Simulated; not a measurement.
# Nd2Rh2K2O6, PBE: a self-consistent calculation at fixed positions

Program: an electronic-structure code (development build), plane waves with its own PAW datasets. The cell is a slab in vacuum. It was generated, and needn't be a real material.

## Input

Lengths are in Å, energies in eV and positions fractional. Keys for the starting density, mixing and convergence are left out.

```yaml
crystal:
  lattice:
    - [7.179921, 0.0, 0.0]
    - [1.604194, -6.330591, 0.0]
    - [0.0, 0.0, 12.369903]
  atoms:
    - { symbol: Nd, position: [0.948675, 0.200461, 0.169635] }
    - { symbol: Nd, position: [0.092709, 0.654003, 0.080101] }
    - { symbol: Rh, position: [0.259924, 0.842515, 0.273575] }
    - { symbol: Rh, position: [0.821948, 0.821957, 0.267049] }
    - { symbol: K, position: [0.577783, 0.672891, 0.082727] }
    - { symbol: K, position: [0.463365, 0.179453, 0.172] }
    - { symbol: O, position: [0.900611, 0.521679, 0.222198] }
    - { symbol: O, position: [0.133482, 0.317304, 0.026813] }
    - { symbol: O, position: [0.829546, 0.909884, 0.124714] }
    - { symbol: O, position: [0.215504, 0.937016, 0.125752] }
    - { symbol: O, position: [0.726173, 0.288484, 0.020804] }
    - { symbol: O, position: [0.313022, 0.55485, 0.227134] }
kpoints:
  mp_grid: { grid: [3, 3, 1], shift: [0.0, 0.0, 0.0] }
magnetization:
  spin_polarized: false
scf:
  occupations: { method: fermi_dirac }
  lower_state_search: "off"
hamiltonian:
  pseudopotentials: { kind: paw }
  xc: pbe
basis:
  ecutwfc: 420
```

## Result

- Free energy: -33943.6260 eV per cell, -2828.6355 eV per atom (its zero depends on the PAW datasets)
- Energy extrapolated to zero smearing: -33943.1209 eV per cell
- Valence electrons: 116
- k-points at the start of the run: 5
- Spin: not polarised

Electrons near each atom are the smooth valence density's integral over a sphere (radii in Å: Nd 1.40, Rh 1.40, K 1.40, O 0.95). The spheres may overlap, only waves up to 11 Å⁻¹ are summed, and the values aren't ionic charges.

| Atom | Electrons |
|---|---|
| Nd 1 | 11.69 |
| Nd 2 | 11.68 |
| Rh 3 | 16.37 |
| Rh 4 | 16.42 |
| K 5 | 7.90 |
| K 6 | 7.90 |
| O 7 | 5.64 |
| O 8 | 5.49 |
| O 9 | 5.70 |
| O 10 | 5.66 |
| O 11 | 5.40 |
| O 12 | 5.58 |

Long-wave Fourier components of the smooth valence density, as its integral over the cell times exp(-iG·r), in electrons:

| h k l | d, Å | Re | Im |
|---|---|---|---|
| 0 0 1 | 12.370 | 47.4 | -84.2 |
| 1 0 0 | 6.960 | 21.7 | -3.35 |
| 0 1 0 | 6.331 | 6.93 | 21.3 |
| 0 0 2 | 6.185 | -29.4 | -42.7 |
| 1 0 1 | 6.066 | 6.30 | -14.9 |
| 1 0 -1 | 6.066 | 13.1 | 15.7 |
| 0 1 1 | 5.636 | 17.5 | -15.9 |
| 0 1 -1 | 5.636 | -28.4 | 6.22 |
| 1 1 0 | 5.388 | 6.10 | 3.42 |
| 1 1 1 | 4.940 | 5.46 | -4.48 |
| 1 1 -1 | 4.940 | -1.84 | 4.54 |
| 1 0 2 | 4.623 | -4.42 | -6.26 |
| 1 0 -2 | 4.623 | -4.52 | 11.0 |
| 0 1 2 | 4.424 | -17.8 | -19.4 |

This state isn't known to be the ground state.
